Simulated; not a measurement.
# O2Na2H2, r2SCAN: a self-consistent calculation at fixed positions

Program: an electronic-structure code (development build), plane waves with its own PAW datasets. The cell is strained, with displaced atoms. It was generated, and needn't be a real material.

## Input

Lengths are in Å, energies in eV and positions fractional. Keys for the starting density, mixing and convergence are left out.

```yaml
crystal:
  lattice:
    - [3.487371, 0.053109, 0.033811]
    - [0.053016, 3.375024, -0.050834]
    - [1.453132, -0.063373, 5.650409]
  atoms:
    - { symbol: O, position: [0.965634, 0.247186, 0.219871] }
    - { symbol: O, position: [0.088233, 0.775258, 0.766193] }
    - { symbol: Na, position: [0.524687, 0.282425, 0.83193] }
    - { symbol: Na, position: [0.544251, 0.771587, 0.184266] }
    - { symbol: H, position: [0.638583, 0.243603, 0.412716] }
    - { symbol: H, position: [0.330959, 0.78582, 0.614571] }
kpoints:
  mp_grid: { grid: [5, 5, 3], shift: [0.0, 0.5, 0.0] }
magnetization:
  spin_polarized: false
scf:
  occupations: { method: fermi_dirac }
  lower_state_search: "off"
hamiltonian:
  pseudopotentials: { kind: paw }
  xc: r2scan
basis:
  ecutwfc: 500
```

## Result

- Free energy: -4146.3439 eV per cell, -691.0573 eV per atom (its zero depends on the PAW datasets)
- Energy extrapolated to zero smearing: -4146.3438 eV per cell
- Valence electrons: 32
- k-points at the start of the run: 38
- Spin: not polarised

Electrons near each atom are the smooth valence density's integral over a sphere (radii in Å: O 0.95, Na 1.40, H 0.66). The spheres may overlap, only waves up to 11 Å⁻¹ are summed, and the values aren't ionic charges.

| Atom | Electrons |
|---|---|
| O 1 | 5.51 |
| O 2 | 5.72 |
| Na 3 | 8.35 |
| Na 4 | 8.41 |
| H 5 | 0.54 |
| H 6 | 0.88 |

Long-wave Fourier components of the smooth valence density, as the integral over the cell of the density times exp(-iG·r), in electrons:

| h k l | d, Å | Re | Im |
|---|---|---|---|
| 0 0 1 | 5.634 | 7.50 | -0.16 |
| 0 1 0 | 3.373 | 0.54 | 0.04 |
| 1 0 0 | 3.367 | -5.09 | 1.39 |
| 1 0 1 | 3.290 | 0.73 | 0.87 |
| 0 1 -1 | 2.933 | -2.58 | 0.43 |
| 0 1 1 | 2.856 | 2.04 | -2.14 |
| 0 0 2 | 2.817 | -15.9 | 0.04 |
| 1 0 -1 | 2.608 | -8.26 | 1.41 |
| 1 0 2 | 2.503 | 0.84 | -1.91 |
| 1 1 0 | 2.429 | 3.73 | -0.64 |
| 1 1 1 | 2.378 | -15.7 | 5.78 |
| 1 -1 0 | 2.339 | -1.74 | -0.03 |
| 1 -1 1 | 2.333 | 17.7 | -1.42 |
| 0 1 -2 | 2.195 | -8.26 | 0.29 |

This state isn't known to be the ground state.
